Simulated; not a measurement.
# F6AuO2, PBE: a self-consistent calculation at fixed positions

Program: an electronic-structure code (development build), plane waves with its own PAW datasets. The cell is strained, with displaced atoms. It was generated, and needn't be a real material.

## Input

Lengths are in Å, energies in eV and positions fractional. Keys for the starting density, mixing and convergence are left out.

```yaml
crystal:
  lattice:
    - [4.873534, -0.012565, 0.027151]
    - [-1.036733, 4.843972, -0.018533]
    - [-0.030047, -1.029081, 4.856967]
  atoms:
    - { symbol: F, position: [0.083996, 0.782527, 0.672839] }
    - { symbol: F, position: [0.867993, 0.231717, 0.335015] }
    - { symbol: F, position: [0.280959, 0.990383, 0.231659] }
    - { symbol: F, position: [0.665699, 0.046887, 0.811233] }
    - { symbol: Au, position: [0.015799, 0.017132, 0.999547] }
    - { symbol: O, position: [0.51017, 0.39822, 0.559598] }
    - { symbol: O, position: [0.46769, 0.557891, 0.432887] }
    - { symbol: F, position: [0.227816, 0.306826, 0.939218] }
    - { symbol: F, position: [0.744512, 0.636798, 0.077056] }
kpoints:
  mp_grid: { grid: [4, 4, 4], shift: [0.0, 0.5, 0.5] }
magnetization:
  spin_polarized: false
scf:
  occupations: { method: fermi_dirac }
  lower_state_search: "off"
hamiltonian:
  pseudopotentials: { kind: paw }
  xc: pbe
basis:
  ecutwfc: 420
```

## Result

- Free energy: -19116.1749 eV per cell, -2124.0194 eV per atom (its zero depends on the PAW datasets)
- Energy extrapolated to zero smearing: -19116.0757 eV per cell
- Valence electrons: 73
- k-points at the start of the run: 32
- Spin: not polarised

Electrons near each atom are the smooth valence density's integral over a sphere (radii in Å: F 0.96, Au 1.40, O 0.95). The spheres may overlap, only waves up to 11 Å⁻¹ are summed, and the values aren't ionic charges.

| Atom | Electrons |
|---|---|
| F 1 | 6.68 |
| F 2 | 6.61 |
| F 3 | 6.77 |
| F 4 | 6.63 |
| Au 5 | 19.31 |
| O 6 | 5.94 |
| O 7 | 5.94 |
| F 8 | 6.92 |
| F 9 | 6.55 |

Long-wave Fourier components of the smooth valence density, as its integral over the cell times exp(-iG·r), in electrons:

| h k l | d, Å | Re | Im |
|---|---|---|---|
| 0 0 1 | 4.854 | 14.2 | -1.06 |
| 1 0 0 | 4.758 | 10.9 | -1.22 |
| 0 1 0 | 4.734 | 14.2 | -5.45 |
| 0 1 -1 | 3.812 | 19.6 | -3.21 |
| 1 -1 0 | 3.791 | 18.9 | -4.13 |
| 1 0 -1 | 3.478 | 15.3 | -0.46 |
| 1 0 1 | 3.323 | 15.5 | -0.39 |
| 1 -1 1 | 3.199 | 13.8 | -0.25 |
| 0 1 1 | 3.081 | 12.7 | -0.42 |
| 1 1 0 | 3.043 | 15.5 | -2.53 |
| 1 -1 -1 | 2.813 | 14.8 | 2.14 |
| 1 1 -1 | 2.792 | 10.4 | -3.19 |
| 0 0 2 | 2.427 | 7.15 | 2.08 |
| 1 1 1 | 2.407 | -25.1 | -5.35 |

This state isn't known to be the ground state.
